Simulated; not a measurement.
# BiORh3, PBE with spin-orbit coupling: a self-consistent calculation at fixed positions

Program: an electronic-structure code (development build), plane waves with its own PAW datasets. The cell is a known structure type with other elements put in, at an estimated volume. It was generated, and needn't be a real material.

## Input

Lengths are in Å, energies in eV and positions fractional. Keys for the starting density, mixing and convergence are left out.

```yaml
crystal:
  lattice:
    - [4.335746, 0.0, 0.0]
    - [0.0, 4.335746, 0.0]
    - [0.0, 0.0, 4.335746]
  atoms:
    - { symbol: Bi, position: [0.0, 0.0, 0.0] }
    - { symbol: O, position: [0.5, 0.5, 0.5] }
    - { symbol: Rh, position: [0.0, 0.5, 0.5] }
    - { symbol: Rh, position: [0.5, 0.0, 0.5] }
    - { symbol: Rh, position: [0.5, 0.5, 0.0] }
kpoints:
  mp_grid: { grid: [4, 4, 4], shift: [0.0, 0.0, 0.0] }
magnetization:
  noncollinear: true
  spin_orbit: true
scf:
  occupations: { method: fermi_dirac }
hamiltonian:
  pseudopotentials: { kind: paw_fr }
  xc: pbe
basis:
  ecutwfc: 420
```

## Result

- Free energy: -32216.5265 eV per cell, -6443.3053 eV per atom (its zero depends on the PAW datasets)
- Energy extrapolated to zero smearing: -32216.4180 eV per cell
- Valence electrons: 72
- k-points at the start of the run: 10
- Spin: spinor wavefunctions, with every site's spin moment under 0.01 μB

Electrons near each atom are the smooth valence density's integral over a sphere (radii in Å: Bi 1.40, O 0.95, Rh 1.40). The spheres may overlap, only waves up to 11 Å⁻¹ are summed, and the values aren't ionic charges.

| Atom | Electrons |
|---|---|
| Bi 1 | 12.81 |
| O 2 | 5.63 |
| Rh 3 | 16.10 |
| Rh 4 | 16.10 |
| Rh 5 | 16.10 |

Long-wave Fourier components of the smooth valence density, as its integral over the cell times exp(-iG·r), in electrons:

| h k l | d, Å | Re | Im |
|---|---|---|---|
| 0 0 1 | 4.336 | -7.77 | 0.00 |
| 0 1 0 | 4.336 | -7.77 | 0.00 |
| 1 0 0 | 4.336 | -7.77 | 0.00 |
| 0 1 1 | 3.066 | 1.42 | 0.00 |
| 0 1 -1 | 3.066 | 1.42 | 0.00 |
| 1 0 1 | 3.066 | 1.42 | 0.00 |
| 1 0 -1 | 3.066 | 1.42 | 0.00 |
| 1 1 0 | 3.066 | 1.42 | 0.00 |
| 1 -1 0 | 3.066 | 1.42 | 0.00 |
| 1 1 1 | 2.503 | 29.5 | 0.00 |
| 1 1 -1 | 2.503 | 29.5 | 0.00 |
| 1 -1 1 | 2.503 | 29.5 | 0.00 |
| 1 -1 -1 | 2.503 | 29.5 | 0.00 |
| 0 0 2 | 2.168 | 30.9 | 0.00 |

This state isn't known to be the ground state.
